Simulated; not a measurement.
# W2Al2B2, r2SCAN: a self-consistent calculation at fixed positions

Program: an electronic-structure code (development build), plane waves with its own PAW datasets. The cell is strained, with displaced atoms. It was generated, and needn't be a real material.

## Input

Lengths are in Å, energies in eV and positions fractional. Keys for the starting density, mixing and convergence are left out.

```yaml
crystal:
  lattice:
    - [3.246016, 0.015456, -0.032631]
    - [1.589442, -6.996441, 0.08839]
    - [0.031616, 0.046713, -3.085435]
  atoms:
    - { symbol: W, position: [0.888939, 0.210818, 0.761538] }
    - { symbol: W, position: [0.010077, 0.83693, 0.312667] }
    - { symbol: Al, position: [0.263545, 0.421167, 0.247951] }
    - { symbol: Al, position: [0.709977, 0.589619, 0.749706] }
    - { symbol: B, position: [0.472839, 0.045245, 0.265886] }
    - { symbol: B, position: [0.523505, 0.934823, 0.696115] }
kpoints:
  mp_grid: { grid: [6, 3, 6], shift: [0.5, 0.5, 0.5] }
magnetization:
  spin_polarized: false
scf:
  occupations: { method: fermi_dirac }
  lower_state_search: "off"
hamiltonian:
  pseudopotentials: { kind: paw }
  xc: r2scan
basis:
  ecutwfc: 500
```

## Result

- Free energy: -22188.0085 eV per cell, -3698.0014 eV per atom (its zero depends on the PAW datasets)
- Energy extrapolated to zero smearing: -22187.9885 eV per cell
- Valence electrons: 40
- k-points at the start of the run: 54
- Spin: not polarised

Electrons near each atom are the smooth valence density's integral over a sphere (radii in Å: W 1.40, Al 1.40, B 1.15). The spheres may overlap, only waves up to 11 Å⁻¹ are summed, and the values aren't ionic charges.

| Atom | Electrons |
|---|---|
| W 1 | 12.59 |
| W 2 | 13.04 |
| Al 3 | 2.71 |
| Al 4 | 2.64 |
| B 5 | 3.51 |
| B 6 | 3.67 |

Long-wave Fourier components of the smooth valence density, as its integral over the cell times exp(-iG·r), in electrons:

| h k l | d, Å | Re | Im |
|---|---|---|---|
| 0 1 0 | 7.002 | 10.3 | -0.99 |
| 0 2 0 | 3.501 | -8.07 | 3.98 |
| 1 0 0 | 3.168 | 10.7 | 4.57 |
| 1 1 0 | 3.155 | 7.30 | 1.66 |
| 0 0 1 | 3.084 | -3.10 | 0.48 |
| 0 1 -1 | 2.854 | -12.8 | -1.19 |
| 0 1 1 | 2.792 | 8.86 | -4.64 |
| 1 -1 0 | 2.676 | -1.50 | 0.23 |
| 1 2 0 | 2.653 | -6.55 | -0.30 |
| 0 2 -1 | 2.349 | -5.45 | 0.40 |
| 0 3 0 | 2.334 | -7.65 | 4.34 |
| 0 2 1 | 2.280 | 5.63 | -4.47 |
| 1 0 1 | 2.240 | -4.76 | -0.46 |
| 1 1 1 | 2.220 | 6.25 | -0.30 |

This state isn't known to be the ground state.
